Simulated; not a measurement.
# PdO2Ag2, HSE06: a self-consistent calculation at fixed positions

Program: an electronic-structure code (development build), plane waves with its own PAW datasets. The cell is strained, with displaced atoms. It was generated, and needn't be a real material.

## Input

Lengths are in Å, energies in eV and positions fractional. Keys for the starting density, mixing and convergence are left out.

```yaml
crystal:
  lattice:
    - [-0.005278, 3.009466, -0.018511]
    - [4.518869, -0.007993, -0.062392]
    - [2.324579, 1.531191, -5.277549]
  atoms:
    - { symbol: Pd, position: [0.009662, 0.986002, 0.009063], spin: 1.0 }
    - { symbol: O, position: [0.354364, 0.844703, 0.286647], spin: 0.0 }
    - { symbol: O, position: [0.668463, 0.140225, 0.70341], spin: 0.0 }
    - { symbol: Ag, position: [0.350228, 0.377479, 0.28382], spin: 0.0 }
    - { symbol: Ag, position: [0.631587, 0.659577, 0.711744], spin: 0.0 }
kpoints:
  mp_grid: { grid: [4, 3, 2], shift: [0, 0, 0] }
magnetization:
  spin_polarized: true
scf:
  occupations: { method: fermi_dirac }
hamiltonian:
  pseudopotentials: { kind: paw }
  xc: hse06
basis:
  ecutwfc: 420
```

## Result

The hybrid ran on the mesh above. Its free energy and density were then corrected to a 6×5×4 mesh, by adding the change that a PBE run showed between the two meshes.

- Free energy: -23292.7605 eV per cell, -4658.5521 eV per atom (its zero depends on the PAW datasets)
- Valence electrons: 68
- k-points at the start of the run: 14
- Spin: collinear, with every site's spin moment under 0.01 μB

Electrons near each atom are the smooth valence density's integral over a sphere (radii in Å: Pd 1.40, O 0.95, Ag 1.40). The spheres may overlap, only waves up to 11 Å⁻¹ are summed, and the values aren't ionic charges.

| Atom | Electrons |
|---|---|
| Pd 1 | 17.28 |
| O 2 | 5.60 |
| O 3 | 5.56 |
| Ag 4 | 18.01 |
| Ag 5 | 17.98 |

Long-wave Fourier components of the smooth valence density, as its integral over the cell times exp(-iG·r), in electrons:

| h k l | d, Å | Re | Im |
|---|---|---|---|
| 0 0 1 | 5.235 | 5.14 | -1.04 |
| 0 1 1 | 4.189 | 1.91 | 2.87 |
| 0 1 0 | 4.108 | 1.09 | 3.72 |
| 1 0 1 | 2.901 | -9.57 | -2.16 |
| 1 0 0 | 2.883 | -9.07 | -1.24 |
| 0 1 2 | 2.799 | 24.9 | -3.05 |
| 0 1 -1 | 2.727 | 23.7 | -1.32 |
| 0 0 2 | 2.618 | -17.1 | -2.21 |
| 1 -1 0 | 2.509 | 23.7 | 3.23 |
| 1 1 1 | 2.500 | 23.9 | -1.32 |
| 1 0 2 | 2.293 | 33.2 | -0.09 |
| 1 1 2 | 2.278 | 5.15 | -0.55 |
| 1 -1 -1 | 2.267 | 6.66 | -1.84 |
| 1 0 -1 | 2.266 | 33.1 | 0.05 |

This state isn't known to be the ground state.
